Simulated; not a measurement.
# CrN2Br2, a composed functional: a self-consistent calculation at fixed positions

Program: an electronic-structure code (development build), plane waves with its own PAW datasets. The cell is a crystal's, with a point defect. It was generated, and needn't be a real material.

## Input

Lengths are in Å, energies in eV and positions fractional. Keys for the starting density, mixing and convergence are left out.

```yaml
crystal:
  lattice:
    - [3.89134, -0.002779, 0.014782]
    - [-0.002325, 3.318043, -0.006884]
    - [0.03199, -0.017808, 8.602058]
  atoms:
    - { symbol: Cr, position: [0.740662, 0.739245, 0.902861], spin: 3.0 }
    - { symbol: "N", position: [0.234627, 0.772083, 0.968302], spin: 0.0 }
    - { symbol: "N", position: [0.746641, 0.227012, 0.040104], spin: 0.0 }
    - { symbol: Br, position: [0.254481, 0.7645, 0.318634], spin: 0.0 }
    - { symbol: Br, position: [0.755983, 0.267632, 0.683063], spin: 0.0 }
kpoints:
  mp_grid: { grid: [5, 5, 2], shift: [0, 0, 0] }
magnetization:
  spin_polarized: true
scf:
  occupations: { method: fermi_dirac, width: 0.0189 }
hamiltonian:
  pseudopotentials: { kind: paw }
  xc:
    exchange: pbe
    correlation: pbe
    exx: [{ coeff: 0.336, omega: 1.087 }, { coeff: 0.1 }]
basis:
  ecutwfc: 420
```

## Result

- Free energy: -9709.6794 eV per cell, -1941.9359 eV per atom (its zero depends on the PAW datasets)
- Energy extrapolated to zero smearing: -9709.6793 eV per cell
- Valence electrons: 38
- k-points at the start of the run: 26
- Spin: collinear
- Total spin moment of the cell: about -1.6 μB

Electrons near each atom are the smooth valence density's integral over a sphere (radii in Å: Cr 1.40, N 1.02, Br 1.40). The spheres may overlap, only waves up to 11 Å⁻¹ are summed, and the values aren't ionic charges. The spin moments are the program's own, from other spheres that don't overlap.

| Atom | Electrons | Spin moment, μB |
|---|---|---|
| Cr 1 | 13.67 | 2.26 |
| N 2 | 4.43 | -1.50 |
| N 3 | 4.42 | -1.46 |
| Br 4 | 5.75 | -0.43 |
| Br 5 | 6.11 | -0.10 |

Long-wave Fourier components of the smooth valence density, as its integral over the cell times exp(-iG·r), in electrons:

| h k l | d, Å | Re | Im |
|---|---|---|---|
| 0 0 1 | 8.602 | 14.8 | 7.25 |
| 0 0 2 | 4.301 | 5.17 | 10.1 |
| 1 0 0 | 3.891 | -0.29 | 10.6 |
| 1 0 1 | 3.555 | -11.1 | 8.40 |
| 1 0 -1 | 3.535 | 10.6 | 8.43 |
| 0 1 0 | 3.318 | 0.24 | 9.80 |
| 0 1 -1 | 3.100 | 1.82 | 8.74 |
| 0 1 1 | 3.091 | -1.01 | 6.85 |
| 1 0 2 | 2.896 | -1.88 | 2.47 |
| 1 0 -2 | 2.875 | 1.93 | 3.36 |
| 0 0 3 | 2.867 | 7.48 | 8.18 |
| 0 1 -2 | 2.632 | 14.1 | 3.43 |
| 0 1 2 | 2.622 | -12.9 | 2.94 |
| 1 -1 0 | 2.526 | -1.00 | -0.65 |

This state isn't known to be the ground state.
